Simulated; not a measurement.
# C2Cl2O4Pb2, a composed functional: a self-consistent calculation at fixed positions

Program: an electronic-structure code (development build), plane waves with its own PAW datasets. The cell is strained, with displaced atoms. It was generated, and needn't be a real material.

## Input

Lengths are in Å, energies in eV and positions fractional. Keys for the starting density, mixing and convergence are left out.

```yaml
crystal:
  lattice:
    - [2.998089, 2.971352, -0.003615]
    - [3.024045, -2.997616, -0.020399]
    - [0.908749, -0.030617, -9.254424]
  atoms:
    - { symbol: C, position: [0.631536, 0.36314, 0.501847] }
    - { symbol: C, position: [0.369914, 0.633066, 0.498091] }
    - { symbol: Cl, position: [0.278967, 0.283618, 0.883654] }
    - { symbol: Cl, position: [0.722249, 0.726571, 0.115201] }
    - { symbol: O, position: [0.776475, 0.344169, 0.610148] }
    - { symbol: O, position: [0.671291, 0.201058, 0.392534] }
    - { symbol: O, position: [0.20872, 0.66934, 0.388786] }
    - { symbol: O, position: [0.336619, 0.783241, 0.611314] }
    - { symbol: Pb, position: [0.778697, 0.767108, 0.779334] }
    - { symbol: Pb, position: [0.239725, 0.22777, 0.222698] }
kpoints:
  mp_grid: { grid: [4, 4, 2], shift: [0.5, 0.5, 0.0] }
magnetization:
  spin_polarized: false
scf:
  occupations: { method: gaussian, width: 0.025 }
  lower_state_search: "off"
hamiltonian:
  pseudopotentials: { kind: paw }
  xc: { exchange: { rpbe: 0.18, slater: 0.82 }, correlation: lyp }
basis:
  ecutwfc: 420
```

## Result

- Free energy: -27895.8112 eV per cell, -2789.5811 eV per atom (its zero depends on the PAW datasets)
- Energy extrapolated to zero smearing: -27895.8112 eV per cell
- Valence electrons: 74
- k-points at the start of the run: 16
- Spin: not polarised

Electrons near each atom are the smooth valence density's integral over a sphere (radii in Å: C 1.06, Cl 1.28, O 0.95, Pb 1.40). The spheres may overlap, only waves up to 11 Å⁻¹ are summed, and the values aren't ionic charges.

| Atom | Electrons |
|---|---|
| C 1 | 5.69 |
| C 2 | 5.47 |
| Cl 3 | 6.12 |
| Cl 4 | 6.12 |
| O 5 | 5.99 |
| O 6 | 5.89 |
| O 7 | 5.90 |
| O 8 | 5.89 |
| Pb 9 | 11.74 |
| Pb 10 | 11.74 |

Long-wave Fourier components of the smooth valence density, as its integral over the cell times exp(-iG·r), in electrons:

| h k l | d, Å | Re | Im |
|---|---|---|---|
| 0 0 1 | 9.251 | -11.0 | 0.07 |
| 0 0 2 | 4.625 | -8.10 | 0.22 |
| 0 1 0 | 4.245 | -5.83 | 0.41 |
| 1 0 0 | 4.211 | -6.13 | 0.11 |
| 0 1 1 | 3.975 | -7.88 | -0.95 |
| 1 0 1 | 3.934 | -7.66 | 0.36 |
| 0 1 -1 | 3.752 | 16.8 | 1.01 |
| 1 0 -1 | 3.739 | 17.2 | -0.67 |
| 0 1 2 | 3.253 | -2.45 | 0.30 |
| 1 0 2 | 3.224 | -2.50 | 1.48 |
| 0 0 3 | 3.083 | -7.38 | -0.02 |
| 0 1 -2 | 3.015 | -7.58 | -0.57 |
| 1 0 -2 | 3.014 | -7.94 | -0.38 |
| 1 1 0 | 2.995 | -3.90 | 1.04 |

This state isn't known to be the ground state.
